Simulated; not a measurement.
# O4Ba2Pb, PBEsol: a self-consistent calculation at fixed positions

Program: an electronic-structure code (development build), plane waves with its own PAW datasets. The cell is strained, with displaced atoms. It was generated, and needn't be a real material.

## Input

Lengths are in Å, energies in eV and positions fractional. Keys for the starting density, mixing and convergence are left out.

```yaml
crystal:
  lattice:
    - [-0.065442, 4.054189, 0.023682]
    - [4.30227, -0.065442, -0.026033]
    - [2.158711, 1.957714, -6.312807]
  atoms:
    - { symbol: O, position: [0.003877, 0.500987, 0.007228] }
    - { symbol: O, position: [0.51026, 0.000594, 0.000583] }
    - { symbol: Ba, position: [0.351616, 0.362608, 0.305976] }
    - { symbol: Ba, position: [0.653572, 0.670192, 0.694269] }
    - { symbol: Pb, position: [0.963654, 0.970931, 0.019982] }
    - { symbol: O, position: [0.153013, 0.15141, 0.71065] }
    - { symbol: O, position: [0.839953, 0.831582, 0.321219] }
kpoints:
  mp_grid: { grid: [5, 5, 3], shift: [0.0, 0.5, 0.5] }
magnetization:
  spin_polarized: false
scf:
  occupations: { method: fermi_dirac }
  lower_state_search: "off"
hamiltonian:
  pseudopotentials: { kind: paw }
  xc: pbesol
basis:
  ecutwfc: 420
```

## Result

- Free energy: -25725.6904 eV per cell, -3675.0986 eV per atom (its zero depends on the PAW datasets)
- Energy extrapolated to zero smearing: -25725.6904 eV per cell
- Valence electrons: 58
- k-points at the start of the run: 38
- Spin: not polarised

Electrons near each atom are the smooth valence density's integral over a sphere (radii in Å: O 0.95, Ba 1.40, Pb 1.40). The spheres may overlap, only waves up to 11 Å⁻¹ are summed, and the values aren't ionic charges.

| Atom | Electrons |
|---|---|
| O 1 | 5.70 |
| O 2 | 5.80 |
| Ba 3 | 7.43 |
| Ba 4 | 7.45 |
| Pb 5 | 13.09 |
| O 6 | 5.68 |
| O 7 | 5.75 |

Long-wave Fourier components of the smooth valence density, as the integral over the cell of the density times exp(-iG·r), in electrons:

| h k l | d, Å | Re | Im |
|---|---|---|---|
| 0 0 1 | 6.311 | 14.1 | -1.30 |
| 0 1 1 | 4.086 | 9.77 | 1.13 |
| 0 1 0 | 4.056 | 8.91 | 2.65 |
| 1 0 0 | 3.871 | 8.79 | 2.50 |
| 1 0 1 | 3.846 | 9.56 | 0.53 |
| 0 0 2 | 3.155 | 4.00 | -1.01 |
| 0 1 2 | 3.026 | 5.52 | 0.44 |
| 1 -1 0 | 2.996 | 14.3 | 1.00 |
| 0 1 -1 | 2.989 | 4.84 | 0.04 |
| 1 0 -1 | 2.936 | 4.51 | 1.73 |
| 1 1 1 | 2.904 | 13.4 | 1.68 |
| 1 0 2 | 2.902 | 5.00 | 1.02 |
| 1 -1 -1 | 2.725 | -6.54 | 0.92 |
| 1 -1 1 | 2.689 | -6.89 | 0.23 |

This state isn't known to be the ground state.
